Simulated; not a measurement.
# S4Li2Cl2, PBE: a self-consistent calculation at fixed positions

Program: an electronic-structure code (development build), plane waves with its own PAW datasets. The cell is a known structure type with other elements put in, at an estimated volume. It was generated, and needn't be a real material.

## Input

Lengths are in Å, energies in eV and positions fractional. Keys for the starting density, mixing and convergence are left out.

```yaml
crystal:
  lattice:
    - [1.766502, 3.05967, 0.0]
    - [-1.766502, 3.05967, 0.0]
    - [0.0, 0.0, 13.682299]
  atoms:
    - { symbol: S, position: [0.3333, 0.3334, 0.128] }
    - { symbol: S, position: [0.6666, 0.6667, 0.628] }
    - { symbol: S, position: [0.3333, 0.3334, 0.372] }
    - { symbol: S, position: [0.6667, 0.6667, 0.872] }
    - { symbol: Li, position: [0.0, 0.0, 0.0] }
    - { symbol: Li, position: [0.0, 0.0, 0.5] }
    - { symbol: Cl, position: [0.0, 0.0, 0.25] }
    - { symbol: Cl, position: [0.0, 0.0, 0.75] }
kpoints:
  mp_grid: { grid: [6, 6, 2], shift: [0.0, 0.0, 0.0] }
magnetization:
  spin_polarized: false
scf:
  occupations: { method: methfessel_paxton, width: 0.1097 }
  lower_state_search: "off"
hamiltonian:
  pseudopotentials: { kind: paw }
  xc: pbe
basis:
  ecutwfc: 420
```

## Result

- Free energy: -6172.8557 eV per cell, -771.6070 eV per atom (its zero depends on the PAW datasets)
- Energy extrapolated to zero smearing: -6172.8585 eV per cell
- Valence electrons: 44
- k-points at the start of the run: 26
- Spin: not polarised

Electrons near each atom are the smooth valence density's integral over a sphere (radii in Å: S 1.32, Li 1.40, Cl 1.28). The spheres may overlap, only waves up to 11 Å⁻¹ are summed, and the values aren't ionic charges.

| Atom | Electrons |
|---|---|
| S 1 | 5.02 |
| S 2 | 5.02 |
| S 3 | 5.02 |
| S 4 | 5.02 |
| Li 5 | 2.60 |
| Li 6 | 2.60 |
| Cl 7 | 6.02 |
| Cl 8 | 6.02 |

Long-wave Fourier components of the smooth valence density, as its integral over the cell times exp(-iG·r), in electrons:

| h k l | d, Å | Re | Im |
|---|---|---|---|
| 0 0 2 | 6.841 | -7.66 | 0.00 |
| 0 0 4 | 3.421 | -0.68 | 0.00 |
| 0 1 0 | 3.060 | 5.31 | 0.00 |
| 1 0 0 | 3.060 | 5.32 | 0.00 |
| 1 1 0 | 3.060 | 5.32 | 0.00 |
| 0 1 1 | 2.986 | -6.26 | 0.00 |
| 0 1 -1 | 2.986 | 6.26 | 0.00 |
| 1 0 1 | 2.986 | -6.26 | 0.00 |
| 1 0 -1 | 2.986 | 6.26 | 0.00 |
| 1 1 1 | 2.986 | 6.26 | 0.00 |
| 1 1 -1 | 2.986 | -6.26 | 0.00 |
| 0 1 2 | 2.793 | -2.42 | 0.00 |
| 0 1 -2 | 2.793 | -2.42 | 0.00 |
| 1 0 2 | 2.793 | -2.42 | 0.00 |

This state isn't known to be the ground state.
